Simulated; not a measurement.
# Zr4C2S2, PBE: a self-consistent calculation at fixed positions

Program: an electronic-structure code (development build), plane waves with its own PAW datasets. The cell is strained, with displaced atoms. It was generated, and needn't be a real material.

## Input

Lengths are in Å, energies in eV and positions fractional. Keys for the starting density, mixing and convergence are left out.

```yaml
crystal:
  lattice:
    - [1.711485, 2.921929, 0.044254]
    - [-1.616164, 2.866895, -0.024525]
    - [0.245261, 0.040619, 11.573305]
  atoms:
    - { symbol: Zr, position: [0.316782, 0.324774, 0.105967] }
    - { symbol: Zr, position: [0.670783, 0.634906, 0.610884] }
    - { symbol: Zr, position: [0.342194, 0.338553, 0.405193] }
    - { symbol: Zr, position: [0.641962, 0.691362, 0.904279] }
    - { symbol: C, position: [0.018337, 0.94245, 0.988487] }
    - { symbol: C, position: [0.027462, 0.012538, 0.496764] }
    - { symbol: S, position: [0.699385, 0.67726, 0.250948] }
    - { symbol: S, position: [0.318609, 0.32965, 0.752952] }
kpoints:
  mp_grid: { grid: [6, 6, 2], shift: [0.5, 0.0, 0.0] }
magnetization:
  spin_polarized: false
scf:
  occupations: { method: fermi_dirac }
  lower_state_search: "off"
hamiltonian:
  pseudopotentials: { kind: paw }
  xc: pbe
basis:
  ecutwfc: 420
```

## Result

- Free energy: -19050.3107 eV per cell, -2381.2888 eV per atom (its zero depends on the PAW datasets)
- Energy extrapolated to zero smearing: -19050.2821 eV per cell
- Valence electrons: 68
- k-points at the start of the run: 36
- Spin: not polarised

Electrons near each atom are the smooth valence density's integral over a sphere (radii in Å: Zr 1.40, C 1.06, S 1.32). The spheres may overlap, only waves up to 11 Å⁻¹ are summed, and the values aren't ionic charges.

| Atom | Electrons |
|---|---|
| Zr 1 | 10.44 |
| Zr 2 | 10.47 |
| Zr 3 | 10.54 |
| Zr 4 | 10.68 |
| C 5 | 4.07 |
| C 6 | 4.03 |
| S 7 | 5.73 |
| S 8 | 5.76 |

Long-wave Fourier components of the smooth valence density, as the integral over the cell of the density times exp(-iG·r), in electrons:

| h k l | d, Å | Re | Im |
|---|---|---|---|
| 0 0 1 | 11.566 | 0.25 | 0.53 |
| 0 0 2 | 5.783 | 8.58 | -0.04 |
| 0 0 3 | 3.855 | 0.30 | 0.14 |
| 1 0 0 | 2.924 | -9.02 | -1.11 |
| 1 1 0 | 2.893 | -9.51 | -0.46 |
| 0 0 4 | 2.891 | -9.09 | 3.82 |
| 1 0 1 | 2.862 | -7.02 | -0.96 |
| 0 1 0 | 2.842 | -8.92 | 0.39 |
| 1 1 1 | 2.811 | 6.21 | 1.50 |
| 1 0 -1 | 2.808 | 6.71 | 0.50 |
| 1 1 -1 | 2.803 | -9.50 | -0.65 |
| 0 1 -1 | 2.781 | 8.46 | 2.31 |
| 0 1 1 | 2.740 | -5.53 | 1.72 |
| 1 0 2 | 2.652 | 2.84 | -2.00 |

This state isn't known to be the ground state.
